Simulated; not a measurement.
# Sn4H8, BLYP: a self-consistent calculation at fixed positions

Program: an electronic-structure code (development build), plane waves with its own PAW datasets. The cell is a slab in vacuum. It was generated, and needn't be a real material.

## Input

Lengths are in Å, energies in eV and positions fractional. Keys for the starting density, mixing and convergence are left out.

```yaml
crystal:
  lattice:
    - [2.788553, 0.0, 0.0]
    - [0.068906, -5.298177, 0.0]
    - [0.0, 0.0, 25.46880975]
  atoms:
    - { symbol: Sn, position: [0.242518, 0.395951, 0.66625845] }
    - { symbol: Sn, position: [0.72419, 0.593989, 0.5852426] }
    - { symbol: Sn, position: [0.76235, 0.102689, 0.48085306] }
    - { symbol: Sn, position: [0.232737, 0.899354, 0.39800627] }
    - { symbol: H, position: [0.259984, 0.833906, 0.65209187] }
    - { symbol: H, position: [0.734552, 0.167843, 0.60194066] }
    - { symbol: H, position: [0.741901, 0.673425, 0.46615445] }
    - { symbol: H, position: [0.234996, 0.334925, 0.41514614] }
    - { symbol: H, position: [0.233292, 0.344478, 0.51788187] }
    - { symbol: H, position: [0.742498, 0.654137, 0.3575763] }
    - { symbol: H, position: [0.769899, 0.152545, 0.33374155] }
    - { symbol: H, position: [0.265235, 0.854592, 0.54377708] }
kpoints:
  mp_grid: { grid: [6, 4, 1], shift: [0.0, 0.0, 0.0] }
magnetization:
  spin_polarized: false
scf:
  occupations: { method: gaussian, width: 0.2627 }
  lower_state_search: "off"
hamiltonian:
  pseudopotentials: { kind: paw }
  xc: blyp
efield:
  axis: 3
  dipole_correction: true
  amplitude: -0.13
basis:
  ecutwfc: 420
```

## Result

- Free energy: -24275.0528 eV per cell, -2022.9211 eV per atom (its zero depends on the PAW datasets)
- Energy extrapolated to zero smearing: -24274.9942 eV per cell
- Valence electrons: 64
- k-points at the start of the run: 14
- Spin: not polarised

Electrons near each atom are the smooth valence density's integral over a sphere (radii in Å: Sn 1.40, H 0.66). The spheres may overlap, only waves up to 11 Å⁻¹ are summed, and the values aren't ionic charges.

| Atom | Electrons |
|---|---|
| Sn 1 | 12.35 |
| Sn 2 | 12.37 |
| Sn 3 | 12.35 |
| Sn 4 | 12.29 |
| H 5 | 0.57 |
| H 6 | 0.58 |
| H 7 | 0.57 |
| H 8 | 0.55 |
| H 9 | 0.62 |
| H 10 | 0.57 |
| H 11 | 0.51 |
| H 12 | 0.59 |

Long-wave Fourier components of the smooth valence density, as its integral over the cell times exp(-iG·r), in electrons:

| h k l | d, Å | Re | Im |
|---|---|---|---|
| 0 0 1 | 25.469 | -50.0 | 8.55 |
| 0 0 2 | 12.734 | 19.1 | -6.97 |
| 0 0 3 | 8.490 | 6.54 | -3.38 |
| 0 0 4 | 6.367 | -13.5 | 11.6 |
| 0 1 0 | 5.298 | -0.18 | -0.74 |
| 0 1 1 | 5.187 | 1.84 | -18.5 |
| 0 1 -1 | 5.187 | -8.67 | 17.4 |
| 0 0 5 | 5.094 | 6.52 | -9.72 |
| 0 1 2 | 4.892 | 5.61 | 26.2 |
| 0 1 -2 | 4.892 | 14.8 | -22.8 |
| 0 1 3 | 4.495 | -14.6 | -16.4 |
| 0 1 -3 | 4.495 | -10.7 | 20.0 |
| 0 0 6 | 4.245 | 1.31 | 0.90 |
| 0 1 4 | 4.073 | 16.9 | -2.58 |

This state isn't known to be the ground state.
